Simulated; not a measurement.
# ZnPtC6N6, a composed functional: a self-consistent calculation at fixed positions

Program: an electronic-structure code (development build), plane waves with its own PAW datasets. The cell is strained, with displaced atoms. It was generated, and needn't be a real material.

## Input

Lengths are in Å, energies in eV and positions fractional. Keys for the starting density, mixing and convergence are left out.

```yaml
crystal:
  lattice:
    - [-0.06116355, 5.38095211, 5.34965718]
    - [5.43678901, 0.07455225, 5.21394138]
    - [5.47583371, 5.284281, 0.03550755]
  atoms:
    - { symbol: Zn, position: [0.50344575, 0.50721249, 0.49967008] }
    - { symbol: Pt, position: [0.99408958, 0.9984928, 0.00521765] }
    - { symbol: C, position: [0.19497454, 0.19284355, 0.81452683] }
    - { symbol: C, position: [0.80876035, 0.81305001, 0.19264702] }
    - { symbol: C, position: [0.81396291, 0.19335037, 0.19480694] }
    - { symbol: C, position: [0.18813736, 0.81073339, 0.81110684] }
    - { symbol: C, position: [0.19889216, 0.7995526, 0.19237237] }
    - { symbol: C, position: [0.79681792, 0.20893395, 0.80636364] }
    - { symbol: "N", position: [0.29901347, 0.30196339, 0.70203028] }
    - { symbol: "N", position: [0.69533692, 0.70298076, 0.30036534] }
    - { symbol: "N", position: [0.7007402, 0.30341688, 0.2944062] }
    - { symbol: "N", position: [0.29270579, 0.71028817, 0.70542196] }
    - { symbol: "N", position: [0.2902891, 0.70133333, 0.29829717] }
    - { symbol: "N", position: [0.70870829, 0.29077894, 0.70438465] }
kpoints:
  mp_grid: { grid: [3, 3, 3], shift: [0.5, 0.0, 0.5] }
magnetization:
  spin_polarized: false
scf:
  occupations: { method: fermi_dirac }
  lower_state_search: "off"
hamiltonian:
  pseudopotentials: { kind: paw }
  xc: { exchange: r2scan, correlation: pbesol }
basis:
  ecutwfc: 500
```

## Result

- Free energy: -19704.6650 eV per cell, -1407.4761 eV per atom (its zero depends on the PAW datasets)
- Energy extrapolated to zero smearing: -19704.6650 eV per cell
- Valence electrons: 84
- k-points at the start of the run: 14
- Spin: not polarised

Electrons near each atom are the smooth valence density's integral over a sphere (radii in Å: Zn 1.40, Pt 1.40, C 1.06, N 1.02). The spheres may overlap, only waves up to 11 Å⁻¹ are summed, and the values aren't ionic charges.

| Atom | Electrons |
|---|---|
| Zn 1 | 11.25 |
| Pt 2 | 17.51 |
| C 3 | 4.79 |
| C 4 | 4.65 |
| C 5 | 4.64 |
| C 6 | 4.73 |
| C 7 | 5.12 |
| C 8 | 5.25 |
| N 9 | 5.44 |
| N 10 | 5.32 |
| N 11 | 5.34 |
| N 12 | 5.40 |
| N 13 | 5.65 |
| N 14 | 5.75 |

Long-wave Fourier components of the smooth valence density, as its integral over the cell times exp(-iG·r), in electrons:

| h k l | d, Å | Re | Im |
|---|---|---|---|
| 1 0 0 | 6.287 | 4.15 | 0.67 |
| 1 1 1 | 6.194 | 4.12 | 0.68 |
| 0 0 1 | 6.133 | 4.27 | -0.57 |
| 0 1 0 | 6.075 | 3.78 | 0.57 |
| 0 1 1 | 5.486 | 44.2 | -0.80 |
| 1 0 1 | 5.293 | 43.3 | -0.28 |
| 1 1 0 | 5.261 | 44.0 | -0.02 |
| 1 0 -1 | 3.833 | 14.6 | 0.43 |
| 1 -1 0 | 3.816 | 13.6 | 0.40 |
| 1 1 2 | 3.802 | 13.8 | -1.01 |
| 2 1 1 | 3.793 | 13.9 | -0.39 |
| 1 2 1 | 3.763 | 14.3 | 0.49 |
| 0 1 -1 | 3.673 | 13.7 | -0.27 |
| 1 -1 -1 | 3.315 | 2.79 | 0.77 |

This state isn't known to be the ground state.
